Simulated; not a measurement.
# Sc3Ag3Sn3, a composed functional: a self-consistent calculation at fixed positions

Program: an electronic-structure code (development build), plane waves with its own PAW datasets. The cell is strained, with displaced atoms. It was generated, and needn't be a real material.

## Input

Lengths are in Å, energies in eV and positions fractional. Keys for the starting density, mixing and convergence are left out.

```yaml
crystal:
  lattice:
    - [3.489212, 6.059412, 0.015577]
    - [-3.50766, 6.070063, 0.017045]
    - [-0.000899, 0.011539, 4.284837]
  atoms:
    - { symbol: Sc, position: [0.584663, 0.401506, 0.542933] }
    - { symbol: Sc, position: [0.40573, 0.969042, 0.473414] }
    - { symbol: Sc, position: [0.975569, 0.597338, 0.529743] }
    - { symbol: Ag, position: [0.280769, 0.751002, 0.974851] }
    - { symbol: Ag, position: [0.739162, 0.010181, 0.011401] }
    - { symbol: Ag, position: [0.013681, 0.244031, 0.053752] }
    - { symbol: Sn, position: [0.674417, 0.690275, 0.990067] }
    - { symbol: Sn, position: [0.302757, 0.349849, 0.020771] }
    - { symbol: Sn, position: [0.031807, 0.962749, 0.510879] }
kpoints:
  mp_grid: { grid: [2, 2, 3], shift: [0, 0, 0] }
magnetization:
  spin_polarized: false
scf:
  occupations: { method: fermi_dirac }
hamiltonian:
  pseudopotentials: { kind: paw }
  xc:
    exchange: pbe
    correlation: pbe
    exx: { coeff: 0.172, omega: 0.23 }
basis:
  ecutwfc: 420
```

## Result

The hybrid ran on the mesh above. Its free energy and density were then corrected to a 3×3×4 mesh, by adding the change that a PBE run showed between the two meshes.

- Free energy: -47269.7966 eV per cell, -5252.1996 eV per atom (its zero depends on the PAW datasets)
- Valence electrons: 132
- k-points at the start of the run: 8
- Spin: not polarised

Electrons near each atom are the smooth valence density's integral over a sphere (radii in Å: Sc 1.40, Ag 1.40, Sn 1.40). The spheres may overlap, only waves up to 11 Å⁻¹ are summed, and the values aren't ionic charges.

| Atom | Electrons |
|---|---|
| Sc 1 | 9.33 |
| Sc 2 | 9.56 |
| Sc 3 | 9.54 |
| Ag 4 | 18.38 |
| Ag 5 | 18.27 |
| Ag 6 | 18.29 |
| Sn 7 | 12.69 |
| Sn 8 | 12.56 |
| Sn 9 | 12.60 |

Long-wave Fourier components of the smooth valence density, as the integral over the cell of the density times exp(-iG·r), in electrons:

| h k l | d, Å | Re | Im |
|---|---|---|---|
| 0 1 0 | 6.069 | 11.9 | 4.92 |
| 1 1 0 | 6.065 | 7.26 | -3.81 |
| 1 0 0 | 6.053 | 8.38 | -3.32 |
| 0 0 1 | 4.285 | 31.9 | -1.47 |
| 1 1 1 | 3.508 | -6.77 | 4.46 |
| 0 1 1 | 3.505 | -6.95 | -6.56 |
| 1 2 0 | 3.505 | 10.8 | 10.2 |
| 1 0 1 | 3.501 | -2.64 | -3.52 |
| 1 -1 0 | 3.498 | 3.96 | 16.0 |
| 2 1 0 | 3.496 | -5.93 | -16.9 |
| 0 1 -1 | 3.495 | 9.05 | 1.15 |
| 1 0 -1 | 3.493 | -1.43 | 3.56 |
| 1 1 -1 | 3.491 | 0.01 | -5.27 |
| 0 2 0 | 3.034 | -4.08 | 5.97 |

This state isn't known to be the ground state.
